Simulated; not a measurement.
# As2F6S6, a composed functional: a self-consistent calculation at fixed positions

Program: an electronic-structure code (development build), plane waves with its own PAW datasets. The cell is a known structure type with other elements put in, then strained and with its atoms displaced. It was generated, and needn't be a real material.

## Input

Lengths are in Å, energies in eV and positions fractional. Keys for the starting density, mixing and convergence are left out.

```yaml
crystal:
  lattice:
    - [6.487255, 0.004358, 0.04024]
    - [-1.50137, 6.489285, -0.109787]
    - [-1.469579, -2.058338, 6.042016]
  atoms:
    - { symbol: As, position: [0.123066, 0.129186, 0.112212] }
    - { symbol: As, position: [0.612761, 0.612038, 0.620924] }
    - { symbol: F, position: [0.614675, 0.511392, 0.011093] }
    - { symbol: F, position: [0.99355, 0.634034, 0.53194] }
    - { symbol: F, position: [0.529956, 0.014753, 0.644278] }
    - { symbol: F, position: [0.996161, 0.157963, 0.505922] }
    - { symbol: F, position: [0.129041, 0.510121, 0.997046] }
    - { symbol: F, position: [0.493166, 0.959797, 0.142874] }
    - { symbol: S, position: [0.759027, 0.195779, 0.962846] }
    - { symbol: S, position: [0.971335, 0.779054, 0.198778] }
    - { symbol: S, position: [0.177606, 0.011559, 0.790117] }
    - { symbol: S, position: [0.726594, 0.324711, 0.506592] }
    - { symbol: S, position: [0.302463, 0.521491, 0.702162] }
    - { symbol: S, position: [0.489319, 0.681745, 0.296282] }
kpoints:
  mp_grid: { grid: [3, 3, 3], shift: [0.5, 0.0, 0.0] }
magnetization:
  spin_polarized: false
scf:
  occupations: { method: gaussian, width: 0.0325 }
  lower_state_search: "off"
hamiltonian:
  pseudopotentials: { kind: paw }
  xc: { exchange: { rpbe: 0.51, rpw86: 0.49 }, correlation: pbesol }
basis:
  ecutwfc: 420
```

## Result

- Free energy: -20111.5092 eV per cell, -1436.5364 eV per atom (its zero depends on the PAW datasets)
- Energy extrapolated to zero smearing: -20111.5055 eV per cell
- Valence electrons: 108
- k-points at the start of the run: 14
- Spin: not polarised

Electrons near each atom are the smooth valence density's integral over a sphere (radii in Å: As 1.40, F 0.96, S 1.32). The spheres may overlap, only waves up to 11 Å⁻¹ are summed, and the values aren't ionic charges.

| Atom | Electrons |
|---|---|
| As 1 | 13.81 |
| As 2 | 14.19 |
| F 3 | 6.54 |
| F 4 | 6.54 |
| F 5 | 6.54 |
| F 6 | 6.54 |
| F 7 | 6.53 |
| F 8 | 6.53 |
| S 9 | 4.79 |
| S 10 | 4.74 |
| S 11 | 5.01 |
| S 12 | 4.95 |
| S 13 | 4.97 |
| S 14 | 4.86 |

Long-wave Fourier components of the smooth valence density, as its integral over the cell times exp(-iG·r), in electrons:

| h k l | d, Å | Re | Im |
|---|---|---|---|
| 0 1 0 | 6.112 | -3.56 | 0.90 |
| 1 0 0 | 6.034 | -0.83 | 1.46 |
| 0 0 1 | 6.018 | 0.47 | 3.21 |
| 0 1 -1 | 5.265 | 9.84 | 1.10 |
| 1 -1 0 | 5.141 | 10.8 | 3.04 |
| 1 0 -1 | 5.086 | 10.0 | -4.18 |
| 1 1 -1 | 3.968 | 1.72 | -1.66 |
| 1 -1 1 | 3.966 | 2.00 | -1.23 |
| 1 -1 -1 | 3.854 | 0.51 | 1.75 |
| 1 1 0 | 3.763 | 0.68 | -22.6 |
| 1 0 1 | 3.740 | -1.89 | -21.2 |
| 0 1 1 | 3.710 | 3.22 | -19.0 |
| 0 2 -1 | 3.193 | 6.27 | -1.91 |
| 0 1 -2 | 3.153 | -16.1 | -4.24 |

This state isn't known to be the ground state.
